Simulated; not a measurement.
# Th2Ba2O6, a composed functional: a self-consistent calculation at fixed positions

Program: an electronic-structure code (development build), plane waves with its own PAW datasets. The cell is a crystal's, with a point defect. It was generated, and needn't be a real material.

## Input

Lengths are in Å, energies in eV and positions fractional. Keys for the starting density, mixing and convergence are left out.

```yaml
crystal:
  lattice:
    - [4.561425, 0.000994, -4.56947]
    - [-0.002446, 4.570748, -0.00344]
    - [4.562639, -0.005886, 4.570684]
  atoms:
    - { symbol: Th, position: [0.015763, 0.985909, 0.989778] }
    - { symbol: Ba, position: [0.504456, 0.984896, 0.504298] }
    - { symbol: Ba, position: [0.997433, 0.487375, 0.502693] }
    - { symbol: Th, position: [0.505391, 0.49388, 0.005156] }
    - { symbol: O, position: [0.249254, 0.514915, 0.259224] }
    - { symbol: O, position: [0.751593, 0.518499, 0.750604] }
    - { symbol: O, position: [0.265641, 0.504034, 0.741499] }
    - { symbol: O, position: [0.743863, 0.472151, 0.249074] }
    - { symbol: O, position: [0.003044, 0.993149, 0.503826] }
    - { symbol: O, position: [0.503245, 0.005847, 0.009909] }
kpoints:
  mp_grid: { grid: [3, 4, 3], shift: [0.0, 0.5, 0.5] }
magnetization:
  spin_polarized: false
scf:
  occupations: { method: fermi_dirac }
  lower_state_search: "off"
hamiltonian:
  pseudopotentials: { kind: paw }
  xc: { exchange: slater, correlation: lda }
basis:
  ecutwfc: 420
```

## Result

- Free energy: -40642.2659 eV per cell, -4064.2266 eV per atom (its zero depends on the PAW datasets)
- Energy extrapolated to zero smearing: -40642.1490 eV per cell
- Valence electrons: 80
- k-points at the start of the run: 18
- Spin: not polarised

Electrons near each atom are the smooth valence density's integral over a sphere (radii in Å: Th 1.40, Ba 1.40, O 0.95). The spheres may overlap, only waves up to 11 Å⁻¹ are summed, and the values aren't ionic charges.

| Atom | Electrons |
|---|---|
| Th 1 | 8.25 |
| Ba 2 | 7.26 |
| Ba 3 | 7.92 |
| Th 4 | 8.93 |
| O 5 | 5.58 |
| O 6 | 5.60 |
| O 7 | 5.58 |
| O 8 | 5.62 |
| O 9 | 5.52 |
| O 10 | 5.63 |

Long-wave Fourier components of the smooth valence density, as its integral over the cell times exp(-iG·r), in electrons:

| h k l | d, Å | Re | Im |
|---|---|---|---|
| 0 0 1 | 6.458 | 1.93 | 0.39 |
| 1 0 0 | 6.457 | -0.76 | -0.21 |
| 0 1 0 | 4.571 | -11.6 | 0.79 |
| 1 0 -1 | 4.570 | -11.6 | -0.63 |
| 1 0 1 | 4.562 | -11.6 | 0.96 |
| 0 1 -1 | 3.734 | 1.62 | -0.55 |
| 1 1 0 | 3.731 | 2.87 | -0.33 |
| 1 -1 0 | 3.730 | 0.90 | -0.90 |
| 0 1 1 | 3.728 | -0.83 | 0.10 |
| 1 1 -1 | 3.234 | 7.21 | 1.31 |
| 1 -1 1 | 3.231 | 7.27 | 0.12 |
| 1 -1 -1 | 3.229 | 7.22 | -4.62 |
| 0 0 2 | 3.229 | 7.27 | -0.88 |
| 2 0 0 | 3.228 | 7.26 | -1.01 |

This state isn't known to be the ground state.
